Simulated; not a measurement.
# S8Rh2P2Na2, a composed functional: a self-consistent calculation at fixed positions

Program: an electronic-structure code (development build), plane waves with its own PAW datasets. The cell is a known structure type with other elements put in, at an estimated volume. It was generated, and needn't be a real material.

## Input

Lengths are in Å, energies in eV and positions fractional. Keys for the starting density, mixing and convergence are left out.

```yaml
crystal:
  lattice:
    - [0.0, 7.333819, 0.0]
    - [7.333819, 0.0, 0.0]
    - [3.666909, 3.666909, -6.137509]
  atoms:
    - { symbol: S, position: [0.29176, 0.491, 0.71724] }
    - { symbol: S, position: [0.491, 0.991, 0.71724] }
    - { symbol: S, position: [0.991, 0.79176, 0.71724] }
    - { symbol: S, position: [0.79176, 0.29176, 0.71724] }
    - { symbol: S, position: [0.20824, 0.70824, 0.28276] }
    - { symbol: S, position: [0.009, 0.20824, 0.28276] }
    - { symbol: S, position: [0.509, 0.009, 0.28276] }
    - { symbol: S, position: [0.70824, 0.509, 0.28276] }
    - { symbol: Rh, position: [0.0, 0.5, 0.0] }
    - { symbol: Rh, position: [0.5, 0.0, 0.0] }
    - { symbol: P, position: [0.25, 0.75, 0.5] }
    - { symbol: P, position: [0.75, 0.25, 0.5] }
    - { symbol: Na, position: [0.25, 0.25, 0.5] }
    - { symbol: Na, position: [0.75, 0.75, 0.5] }
kpoints:
  mp_grid: { grid: [3, 3, 3], shift: [0.0, 0.0, 0.5] }
magnetization:
  spin_polarized: false
scf:
  occupations: { method: fermi_dirac, width: 0.1096 }
  lower_state_search: "off"
hamiltonian:
  pseudopotentials: { kind: paw }
  xc: { exchange: r2scan, correlation: pbe }
basis:
  ecutwfc: 500
```

## Result

- Free energy: -24580.1942 eV per cell, -1755.7282 eV per atom (its zero depends on the PAW datasets)
- Energy extrapolated to zero smearing: -24579.9844 eV per cell
- Valence electrons: 110
- k-points at the start of the run: 6
- Spin: not polarised

Electrons near each atom are the smooth valence density's integral over a sphere (radii in Å: S 1.32, Rh 1.40, P 1.39, Na 1.40). The spheres may overlap, only waves up to 11 Å⁻¹ are summed, and the values aren't ionic charges.

| Atom | Electrons |
|---|---|
| S 1 | 5.54 |
| S 2 | 5.54 |
| S 3 | 5.54 |
| S 4 | 5.54 |
| S 5 | 5.54 |
| S 6 | 5.54 |
| S 7 | 5.54 |
| S 8 | 5.54 |
| Rh 9 | 16.36 |
| Rh 10 | 16.36 |
| P 11 | 5.59 |
| P 12 | 5.59 |
| Na 13 | 8.16 |
| Na 14 | 8.16 |

Long-wave Fourier components of the smooth valence density, as its integral over the cell times exp(-iG·r), in electrons:

| h k l | d, Å | Re | Im |
|---|---|---|---|
| 0 0 1 | 6.138 | -1.69 | 0.00 |
| 1 1 1 | 5.186 | -32.3 | 0.00 |
| 1 -1 0 | 5.186 | -32.3 | 0.00 |
| 1 1 2 | 3.961 | -33.1 | 0.00 |
| 1 1 0 | 3.961 | -33.1 | 0.00 |
| 1 -1 1 | 3.961 | -33.1 | 0.00 |
| 1 -1 -1 | 3.961 | -33.1 | 0.00 |
| 0 2 1 | 3.667 | 34.9 | 0.00 |
| 2 0 1 | 3.667 | 34.9 | 0.00 |
| 1 -2 -1 | 3.169 | -10.9 | 0.00 |
| 2 -1 1 | 3.169 | 10.9 | 0.00 |
| 1 2 1 | 3.169 | 10.9 | 0.00 |
| 1 2 2 | 3.169 | 10.9 | 0.00 |
| 1 -2 0 | 3.169 | -10.9 | 0.00 |

This state isn't known to be the ground state.
